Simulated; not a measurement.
# AuO2Fe, HSE06: a self-consistent calculation at fixed positions

Program: an electronic-structure code (development build), plane waves with its own PAW datasets. The cell is a known structure type with other elements put in, at an estimated volume. It was generated, and needn't be a real material.

## Input

Lengths are in Å, energies in eV and positions fractional. Keys for the starting density, mixing and convergence are left out.

```yaml
crystal:
  lattice:
    - [3.047026, 0.0, 0.0]
    - [-1.523513, 2.638804, 0.0]
    - [-1.523513, 0.879598, 6.212831]
  atoms:
    - { symbol: Au, position: [0.0, 0.0, 0.0] }
    - { symbol: O, position: [0.1112, 0.8888, 0.3336] }
    - { symbol: O, position: [0.8888, 0.1112, 0.6664] }
    - { symbol: Fe, position: [0.5, 0.5, 0.5] }
kpoints:
  mp_grid: { grid: [4, 4, 2], shift: [0, 0, 0] }
magnetization:
  spin_polarized: false
scf:
  occupations: { method: fermi_dirac, width: 0.0119 }
hamiltonian:
  pseudopotentials: { kind: paw }
  xc: hse06
basis:
  ecutwfc: 420
```

## Result

The hybrid ran on the mesh above. Its free energy and density were then corrected to a 7×7×3 mesh, by adding the change that a PBE run showed between the two meshes.

- Free energy: -18762.3009 eV per cell, -4690.5752 eV per atom (its zero depends on the PAW datasets)
- Valence electrons: 47
- k-points at the start of the run: 14
- Spin: not polarised

Electrons near each atom are the smooth valence density's integral over a sphere (radii in Å: Au 1.40, O 0.95, Fe 1.40). The spheres may overlap, only waves up to 11 Å⁻¹ are summed, and the values aren't ionic charges.

| Atom | Electrons |
|---|---|
| Au 1 | 17.81 |
| O 2 | 5.68 |
| O 3 | 5.68 |
| Fe 4 | 15.93 |

Long-wave Fourier components of the smooth valence density, as its integral over the cell times exp(-iG·r), in electrons:

| h k l | d, Å | Re | Im |
|---|---|---|---|
| 0 0 1 | 6.213 | -3.42 | 0.00 |
| 0 0 2 | 3.106 | 19.1 | 0.00 |
| 0 1 0 | 2.613 | 5.83 | 0.00 |
| 1 0 0 | 2.613 | 5.83 | 0.00 |
| 1 -1 -1 | 2.613 | 5.84 | 0.00 |
| 0 1 1 | 2.539 | 21.4 | 0.00 |
| 1 0 -1 | 2.539 | 21.4 | 0.00 |
| 1 -1 0 | 2.539 | 21.4 | 0.00 |
| 0 1 -1 | 2.296 | 11.5 | 0.00 |
| 1 0 1 | 2.296 | 11.5 | 0.00 |
| 1 -1 -2 | 2.296 | 11.5 | 0.00 |
| 0 1 2 | 2.154 | -7.13 | 0.00 |
| 1 -1 1 | 2.154 | -7.20 | 0.00 |
| 1 0 -2 | 2.154 | -7.13 | 0.00 |

A later search on this cell and these settings reached a state 18 meV per atom lower, so the state above isn't the ground state.
